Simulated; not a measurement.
# B2Fe, LDA with spin-orbit coupling: a self-consistent calculation at fixed positions

Program: an electronic-structure code (development build), plane waves with its own PAW datasets. The cell matches entry 1510682 of the Crystallography Open Database, at 0.990 times its volume per atom.

## Input

Lengths are in Å, energies in eV and positions fractional. Keys for the starting density, mixing and convergence are left out.

```yaml
crystal:
  lattice:
    - [3.0348054, 0.0, 0.0]
    - [-1.5174027, 2.62822121, 0.0]
    - [0.0, 0.0, 3.02483888]
  atoms:
    - { symbol: B, position: [0.3333, 0.6667, 0.5] }
    - { symbol: B, position: [0.6666, 0.3333, 0.5] }
    - { symbol: Fe, position: [0.0, 0.0, 0.0], spin: 4, spin_axis: [0.0, 0.0, 1.0] }
kpoints:
  mp_grid: { grid: [7, 7, 6], shift: [0.0, 0.0, 0.5] }
magnetization:
  noncollinear: true
  spin_orbit: true
scf:
  occupations: { method: gaussian, width: 0.0376 }
hamiltonian:
  pseudopotentials: { kind: paw_fr }
  xc: lda
basis:
  ecutwfc: 420
```

## Result

- Free energy: -4719.7035 eV per cell, -1573.2345 eV per atom (its zero depends on the PAW datasets)
- Energy extrapolated to zero smearing: -4719.7017 eV per cell
- Valence electrons: 22
- k-points at the start of the run: 84
- Spin: spinor wavefunctions
- Total spin moment of the cell: about (0.0, 0.0, 1.3) μB

Electrons near each atom are the smooth valence density's integral over a sphere (radii in Å: B 1.15, Fe 1.40). The spheres may overlap, only waves up to 11 Å⁻¹ are summed, and the values aren't ionic charges. The spin moments are the program's own, under a smooth weight round each atom that overlaps its neighbours', so an atom can show some of a neighbour's spin and they needn't add up to the total.

| Atom | Electrons | Spin moment (x, y, z), μB |
|---|---|---|
| B 1 | 3.29 | 0.00, 0.00, 0.07 |
| B 2 | 3.29 | 0.00, 0.00, 0.07 |
| Fe 3 | 16.11 | 0.00, 0.00, 1.18 |

Long-wave Fourier components of the smooth valence density, as its integral over the cell times exp(-iG·r), in electrons:

| h k l | d, Å | Re | Im |
|---|---|---|---|
| 0 0 1 | 3.025 | 8.70 | 0.00 |
| 0 1 0 | 2.628 | 9.42 | 0.00 |
| 1 0 0 | 2.628 | 9.42 | 0.00 |
| 1 -1 0 | 2.628 | 9.42 | 0.00 |
| 0 1 1 | 1.984 | 8.81 | 0.00 |
| 0 1 -1 | 1.984 | 8.81 | 0.00 |
| 1 0 1 | 1.984 | 8.82 | 0.00 |
| 1 0 -1 | 1.984 | 8.82 | 0.00 |
| 1 -1 1 | 1.984 | 8.82 | 0.00 |
| 1 -1 -1 | 1.984 | 8.82 | 0.00 |
| 1 1 0 | 1.517 | 6.07 | 0.00 |
| 1 -2 0 | 1.517 | 6.07 | 0.00 |
| 2 -1 0 | 1.517 | 6.07 | 0.00 |
| 0 0 2 | 1.512 | 6.31 | 0.00 |

This state isn't known to be the ground state.
